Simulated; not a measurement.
# AgGd, r2SCAN: a self-consistent calculation at fixed positions

Program: an electronic-structure code (development build), plane waves with its own PAW datasets. The cell matches entry 1509357 of the Crystallography Open Database, at 1.022 times its volume per atom.

## Input

Lengths are in Å, energies in eV and positions fractional. Keys for the starting density, mixing and convergence are left out.

```yaml
crystal:
  lattice:
    - [3.69877774, 0.0, 0.0]
    - [0.0, 3.69877774, 0.0]
    - [0.0, 0.0, 3.69877774]
  atoms:
    - { symbol: Ag, position: [0.0, 0.0, 0.0] }
    - { symbol: Gd, position: [0.5, 0.5, 0.5] }
kpoints:
  mp_grid: { grid: [5, 5, 5], shift: [0.0, 0.0, 0.0] }
magnetization:
  spin_polarized: false
scf:
  occupations: { method: fermi_dirac }
hamiltonian:
  pseudopotentials: { kind: paw }
  xc: r2scan
basis:
  ecutwfc: 500
```

## Result

- Free energy: -16942.8970 eV per cell, -8471.4485 eV per atom (its zero depends on the PAW datasets)
- Energy extrapolated to zero smearing: -16942.8432 eV per cell
- Valence electrons: 37
- k-points at the start of the run: 63 (the crystal's symmetry wasn't imposed)
- Spin: not polarised

Electrons near each atom are the smooth valence density's integral over a sphere (radii in Å: Ag 1.40, Gd 1.40). The spheres may overlap, only waves up to 11 Å⁻¹ are summed, and the values aren't ionic charges.

| Atom | Electrons |
|---|---|
| Ag 1 | 18.13 |
| Gd 2 | 15.82 |

Long-wave Fourier components of the smooth valence density, as its integral over the cell times exp(-iG·r), in electrons:

| h k l | d, Å | Re | Im |
|---|---|---|---|
| 0 0 1 | 3.699 | 2.17 | 0.00 |
| 0 1 0 | 3.699 | 2.17 | 0.00 |
| 1 0 0 | 3.699 | 2.17 | 0.00 |
| 0 1 1 | 2.615 | 20.6 | 0.00 |
| 0 1 -1 | 2.615 | 20.6 | 0.00 |
| 1 0 1 | 2.615 | 20.6 | 0.00 |
| 1 0 -1 | 2.615 | 20.6 | 0.00 |
| 1 1 0 | 2.615 | 20.6 | 0.00 |
| 1 -1 0 | 2.615 | 20.6 | 0.00 |
| 1 1 1 | 2.135 | 1.61 | 0.00 |
| 1 1 -1 | 2.135 | 1.59 | 0.00 |
| 1 -1 1 | 2.135 | 1.59 | 0.00 |
| 1 -1 -1 | 2.135 | 1.59 | 0.00 |
| 0 0 2 | 1.849 | 13.3 | 0.00 |

This state isn't known to be the ground state.
